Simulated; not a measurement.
# Zn2, r2SCAN: a self-consistent calculation at fixed positions

Program: an electronic-structure code (development build), plane waves with its own PAW datasets. The cell is a known structure type with other elements put in, then strained and with its atoms displaced. It was generated, and needn't be a real material.

## Input

Lengths are in Å, energies in eV and positions fractional. Keys for the starting density, mixing and convergence are left out.

```yaml
crystal:
  lattice:
    - [1.513275, 2.599258, -0.043494]
    - [-1.509926, 2.597325, -0.072179]
    - [0.046576, -0.108437, 4.802334]
  atoms:
    - { symbol: Zn, position: [0.31308, 0.330794, 0.228402] }
    - { symbol: Zn, position: [0.661893, 0.79483, 0.748449] }
kpoints:
  mp_grid: { grid: [7, 7, 4], shift: [0.5, 0.0, 0.5] }
magnetization:
  spin_polarized: false
scf:
  occupations: { method: cold, width: 0.1864 }
  lower_state_search: "off"
hamiltonian:
  pseudopotentials: { kind: paw }
  xc: r2scan
basis:
  ecutwfc: 500
```

## Result

- Free energy: -6650.8167 eV per cell, -3325.4083 eV per atom (its zero depends on the PAW datasets)
- Energy extrapolated to zero smearing: -6650.8174 eV per cell
- Valence electrons: 24
- k-points at the start of the run: 98
- Spin: not polarised

Electrons near each atom are the smooth valence density's integral over a sphere (radii in Å: Zn 1.40). The spheres may overlap, only waves up to 11 Å⁻¹ are summed, and the values aren't ionic charges.

| Atom | Electrons |
|---|---|
| Zn 1 | 10.99 |
| Zn 2 | 10.99 |

Long-wave Fourier components of the smooth valence density, as its integral over the cell times exp(-iG·r), in electrons:

| h k l | d, Å | Re | Im |
|---|---|---|---|
| 0 0 1 | 4.798 | 1.29 | 0.09 |
| 1 0 0 | 2.615 | -7.09 | -0.56 |
| 0 1 0 | 2.610 | -1.59 | 0.67 |
| 1 1 0 | 2.596 | -12.2 | 4.00 |
| 0 0 2 | 2.399 | -14.3 | -2.10 |
| 0 1 -1 | 2.332 | 12.6 | -6.36 |
| 1 1 -1 | 2.328 | -8.04 | 3.29 |
| 1 0 -1 | 2.302 | 12.2 | 0.07 |
| 1 0 1 | 2.290 | -12.8 | -1.96 |
| 0 1 1 | 2.256 | -13.3 | 4.42 |
| 1 1 1 | 2.242 | 6.76 | -1.68 |
| 1 1 -2 | 1.803 | 7.95 | -3.95 |
| 0 1 -2 | 1.802 | 2.39 | -1.44 |
| 1 0 -2 | 1.773 | 6.53 | -0.44 |

This state isn't known to be the ground state.
